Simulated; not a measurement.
# V2Ru2O8, PBE: a self-consistent calculation at fixed positions

Program: an electronic-structure code (development build), plane waves with its own PAW datasets. The cell is a known structure type with other elements put in, at an estimated volume. It was generated, and needn't be a real material.

## Input

Lengths are in Å, energies in eV and positions fractional. Keys for the starting density, mixing and convergence are left out.

```yaml
crystal:
  lattice:
    - [4.431095, 2.787452, 0.0]
    - [4.431095, -2.787452, 0.0]
    - [0.177312, 0.0, -4.4339]
  atoms:
    - { symbol: V, position: [0.259, 0.259, 0.5142] }
    - { symbol: V, position: [0.741, 0.741, 0.4858] }
    - { symbol: Ru, position: [0.7716, 0.2284, 0.0] }
    - { symbol: Ru, position: [0.2284, 0.7716, 0.0] }
    - { symbol: O, position: [0.3953, 0.9055, 0.6988] }
    - { symbol: O, position: [0.0945, 0.6047, 0.3012] }
    - { symbol: O, position: [0.6047, 0.0945, 0.3012] }
    - { symbol: O, position: [0.9055, 0.3953, 0.6988] }
    - { symbol: O, position: [0.1141, 0.1141, 0.2209] }
    - { symbol: O, position: [0.8859, 0.8859, 0.7791] }
    - { symbol: O, position: [0.4023, 0.4023, 0.8025] }
    - { symbol: O, position: [0.5977, 0.5977, 0.1975] }
kpoints:
  mp_grid: { grid: [4, 4, 4], shift: [0.0, 0.0, 0.0] }
magnetization:
  spin_polarized: false
scf:
  occupations: { method: fermi_dirac, width: 0.0437 }
  lower_state_search: "off"
hamiltonian:
  pseudopotentials: { kind: paw }
  xc: pbe
basis:
  ecutwfc: 420
```

## Result

- Free energy: -22120.3921 eV per cell, -1843.3660 eV per atom (its zero depends on the PAW datasets)
- Energy extrapolated to zero smearing: -22120.3705 eV per cell
- Valence electrons: 106
- k-points at the start of the run: 24
- Spin: not polarised

Electrons near each atom are the smooth valence density's integral over a sphere (radii in Å: V 1.40, Ru 1.40, O 0.95). The spheres may overlap, only waves up to 11 Å⁻¹ are summed, and the values aren't ionic charges.

| Atom | Electrons |
|---|---|
| V 1 | 14.24 |
| V 2 | 14.24 |
| Ru 3 | 16.51 |
| Ru 4 | 16.51 |
| O 5 | 5.88 |
| O 6 | 5.88 |
| O 7 | 5.88 |
| O 8 | 5.88 |
| O 9 | 5.82 |
| O 10 | 5.82 |
| O 11 | 5.81 |
| O 12 | 5.81 |

Long-wave Fourier components of the smooth valence density, as its integral over the cell times exp(-iG·r), in electrons:

| h k l | d, Å | Re | Im |
|---|---|---|---|
| 0 1 0 | 4.718 | 1.98 | 0.00 |
| 1 0 0 | 4.718 | 1.98 | 0.00 |
| 0 0 1 | 4.434 | 2.90 | 0.00 |
| 1 1 0 | 4.428 | 2.65 | 0.00 |
| 0 1 1 | 3.266 | 3.55 | 0.00 |
| 1 0 1 | 3.266 | 3.55 | 0.00 |
| 1 1 1 | 3.197 | 39.3 | 0.00 |
| 0 1 -1 | 3.197 | 1.36 | 0.00 |
| 1 0 -1 | 3.197 | 1.36 | 0.00 |
| 1 1 -1 | 3.072 | 39.4 | 0.00 |
| 1 -1 0 | 2.788 | -1.44 | 0.00 |
| 1 2 0 | 2.609 | 2.05 | 0.00 |
| 2 1 0 | 2.609 | 2.05 | 0.00 |
| 1 -1 1 | 2.360 | -19.3 | 0.00 |

This state isn't known to be the ground state.
